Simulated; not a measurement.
# O3SrNi, a composed functional: a self-consistent calculation at fixed positions

Program: an electronic-structure code (development build), plane waves with its own PAW datasets. The cell is a crystal's, with a point defect. It was generated, and needn't be a real material.

## Input

Lengths are in Å, energies in eV and positions fractional. Keys for the starting density, mixing and convergence are left out.

```yaml
crystal:
  lattice:
    - [0.013221, -0.01065, 3.497382]
    - [0.004928, -3.953889, 0.011904]
    - [6.339751, 1.974268, -1.730648]
  atoms:
    - { symbol: O, position: [0.968542, 0.033355, 0.991181] }
    - { symbol: Sr, position: [0.614913, 0.132913, 0.287854] }
    - { symbol: Ni, position: [0.979535, 0.485821, 0.996996] }
    - { symbol: O, position: [0.146823, 0.652531, 0.303927] }
    - { symbol: O, position: [0.804479, 0.383604, 0.669168] }
kpoints:
  mp_grid: { grid: [5, 5, 3], shift: [0.5, 0.0, 0.5] }
magnetization:
  spin_polarized: false
scf:
  occupations: { method: fermi_dirac, width: 0.0353 }
  lower_state_search: "off"
hamiltonian:
  pseudopotentials: { kind: paw }
  xc: { exchange: { pbe: 0.6, rpbe: 0.4 }, correlation: lyp }
basis:
  ecutwfc: 420
```

## Result

- Free energy: -11092.7623 eV per cell, -2218.5525 eV per atom (its zero depends on the PAW datasets)
- Energy extrapolated to zero smearing: -11092.7299 eV per cell
- Valence electrons: 46
- k-points at the start of the run: 38
- Spin: not polarised

Electrons near each atom are the smooth valence density's integral over a sphere (radii in Å: O 0.95, Sr 1.40, Ni 1.38). The spheres may overlap, only waves up to 11 Å⁻¹ are summed, and the values aren't ionic charges.

| Atom | Electrons |
|---|---|
| O 1 | 5.56 |
| Sr 2 | 8.10 |
| Ni 3 | 17.80 |
| O 4 | 5.54 |
| O 5 | 5.32 |

Long-wave Fourier components of the smooth valence density, as the integral over the cell of the density times exp(-iG·r), in electrons:

| h k l | d, Å | Re | Im |
|---|---|---|---|
| 0 0 1 | 6.349 | 15.6 | -7.49 |
| 0 1 0 | 3.778 | -12.4 | -5.84 |
| 0 1 -1 | 3.772 | -10.5 | 3.13 |
| 1 0 0 | 3.378 | 19.1 | 6.81 |
| 1 0 -1 | 3.365 | 22.0 | -1.95 |
| 0 0 2 | 3.174 | 7.73 | 2.24 |
| 0 1 1 | 2.893 | -4.50 | -4.46 |
| 0 1 -2 | 2.886 | -4.97 | -2.93 |
| 1 0 1 | 2.706 | 12.0 | 3.24 |
| 1 0 -2 | 2.686 | 12.7 | 0.76 |
| 1 1 -1 | 2.627 | -20.1 | -3.39 |
| 1 -1 0 | 2.612 | -20.2 | -1.34 |
| 1 1 0 | 2.434 | -5.45 | 1.05 |
| 1 1 -2 | 2.421 | -2.95 | -6.22 |

This state isn't known to be the ground state. Spin polarisation was switched off, and a magnetic state may lie much lower.
